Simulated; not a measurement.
# I4Tl2Ag2, Hartree-Fock: a self-consistent calculation at fixed positions

Program: an electronic-structure code (development build), plane waves with its own PAW datasets. The cell matches entry 1509391 of the Crystallography Open Database, at 0.970 times its volume per atom.

## Input

Lengths are in Å, energies in eV and positions fractional. Keys for the starting density, mixing and convergence are left out.

```yaml
crystal:
  lattice:
    - [-4.128502, 4.128502, 3.791886]
    - [4.128502, -4.128502, 3.791886]
    - [4.128502, 4.128502, -3.791886]
  atoms:
    - { symbol: I, position: [0.682, 0.182, 0.864] }
    - { symbol: I, position: [0.182, 0.318, 0.5] }
    - { symbol: I, position: [0.318, 0.818, 0.136] }
    - { symbol: I, position: [0.818, 0.682, 0.5] }
    - { symbol: Tl, position: [0.25, 0.25, 0.0] }
    - { symbol: Tl, position: [0.75, 0.75, 0.0] }
    - { symbol: Ag, position: [0.25, 0.75, 0.5] }
    - { symbol: Ag, position: [0.75, 0.25, 0.5] }
kpoints:
  mp_grid: { grid: [2, 2, 2], shift: [0, 0, 0] }
magnetization:
  spin_polarized: false
scf:
  occupations: { method: gaussian, width: 0.0169 }
hamiltonian:
  pseudopotentials: { kind: paw }
  xc: hf
basis:
  ecutwfc: 420
```

## Result

The hybrid ran on the mesh above. Its free energy and density were then corrected to a 3×3×3 mesh, by adding the change that a PBE run showed between the two meshes.

- Free energy: -67495.9328 eV per cell, -8436.9916 eV per atom (its zero depends on the PAW datasets)
- Valence electrons: 132
- k-points at the start of the run: 4
- Spin: not polarised

Electrons near each atom are the smooth valence density's integral over a sphere (radii in Å: I 1.40, Tl 1.40, Ag 1.40). The spheres may overlap, only waves up to 11 Å⁻¹ are summed, and the values aren't ionic charges.

| Atom | Electrons |
|---|---|
| I 1 | 15.16 |
| I 2 | 15.16 |
| I 3 | 15.16 |
| I 4 | 15.16 |
| Tl 5 | 11.11 |
| Tl 6 | 11.11 |
| Ag 7 | 18.00 |
| Ag 8 | 18.00 |

Long-wave Fourier components of the smooth valence density, as its integral over the cell times exp(-iG·r), in electrons:

| h k l | d, Å | Re | Im |
|---|---|---|---|
| 0 0 1 | 5.839 | -22.5 | 0.00 |
| 1 -1 0 | 5.839 | -22.5 | 0.00 |
| 1 -1 1 | 4.128 | 14.8 | 0.00 |
| 1 -1 -1 | 4.128 | 14.8 | 0.00 |
| 1 1 -1 | 3.792 | 2.29 | 0.00 |
| 0 1 1 | 3.320 | 30.2 | 0.00 |
| 0 1 -2 | 3.320 | -30.2 | 0.00 |
| 1 0 1 | 3.320 | -30.2 | 0.00 |
| 1 0 -2 | 3.320 | 30.2 | 0.00 |
| 1 -2 0 | 3.320 | -30.2 | 0.00 |
| 1 -2 1 | 3.320 | 30.2 | 0.00 |
| 2 -1 0 | 3.320 | 30.2 | 0.00 |
| 2 -1 -1 | 3.320 | -30.2 | 0.00 |
| 0 2 -1 | 3.180 | 4.46 | 0.00 |

This state isn't known to be the ground state.
